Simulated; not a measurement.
# Au2Rb2Se2, Hartree-Fock: a self-consistent calculation at fixed positions

Program: an electronic-structure code (development build), plane waves with its own PAW datasets. The cell is strained, with displaced atoms. It was generated, and needn't be a real material.

## Input

Lengths are in Å, energies in eV and positions fractional. Keys for the starting density, mixing and convergence are left out.

```yaml
crystal:
  lattice:
    - [3.360679, 4.062318, -0.074642]
    - [3.455201, -4.139255, -0.028893]
    - [0.102954, 0.03703, -6.642291]
  atoms:
    - { symbol: Au, position: [0.025162, 0.02346, 0.02679] }
    - { symbol: Au, position: [0.014601, 0.022181, 0.498882] }
    - { symbol: Rb, position: [0.351662, 0.652913, 0.735132] }
    - { symbol: Rb, position: [0.647637, 0.450132, 0.240613] }
    - { symbol: Se, position: [0.843262, 0.185347, 0.768142] }
    - { symbol: Se, position: [0.179435, 0.770241, 0.27403] }
kpoints:
  mp_grid: { grid: [2, 2, 2], shift: [0, 0, 0] }
magnetization:
  spin_polarized: false
scf:
  occupations: { method: fermi_dirac }
hamiltonian:
  pseudopotentials: { kind: paw }
  xc: hf
basis:
  ecutwfc: 420
```

## Result

The hybrid ran on the mesh above. Its free energy and density were then corrected to a 4×4×3 mesh, by adding the change that a PBE run showed between the two meshes.

- Free energy: -43354.0906 eV per cell, -7225.6818 eV per atom (its zero depends on the PAW datasets)
- Valence electrons: 88
- k-points at the start of the run: 8
- Spin: not polarised

Electrons near each atom are the smooth valence density's integral over a sphere (radii in Å: Au 1.40, Rb 1.40, Se 1.40). The spheres may overlap, only waves up to 11 Å⁻¹ are summed, and the values aren't ionic charges.

| Atom | Electrons |
|---|---|
| Au 1 | 18.16 |
| Au 2 | 18.22 |
| Rb 3 | 7.47 |
| Rb 4 | 7.48 |
| Se 5 | 15.59 |
| Se 6 | 15.46 |

Long-wave Fourier components of the smooth valence density, as the integral over the cell of the density times exp(-iG·r), in electrons:

| h k l | d, Å | Re | Im |
|---|---|---|---|
| 0 0 1 | 6.640 | -1.03 | -2.92 |
| 0 1 0 | 5.300 | 29.1 | -0.14 |
| 1 0 0 | 5.181 | 37.6 | -4.99 |
| 0 1 1 | 4.176 | 18.0 | -0.82 |
| 1 0 1 | 4.147 | -13.9 | 1.93 |
| 0 1 -1 | 4.109 | -17.7 | -7.03 |
| 1 -1 0 | 4.100 | 10.9 | 4.40 |
| 1 0 -1 | 4.025 | 13.3 | 3.57 |
| 1 -1 1 | 3.507 | -24.8 | -1.38 |
| 1 -1 -1 | 3.470 | 26.3 | 2.58 |
| 1 1 0 | 3.406 | 56.4 | -8.24 |
| 0 0 2 | 3.320 | -7.02 | 0.67 |
| 1 1 1 | 3.069 | 1.47 | -2.50 |
| 1 1 -1 | 2.993 | -3.30 | -0.82 |

This state isn't known to be the ground state.
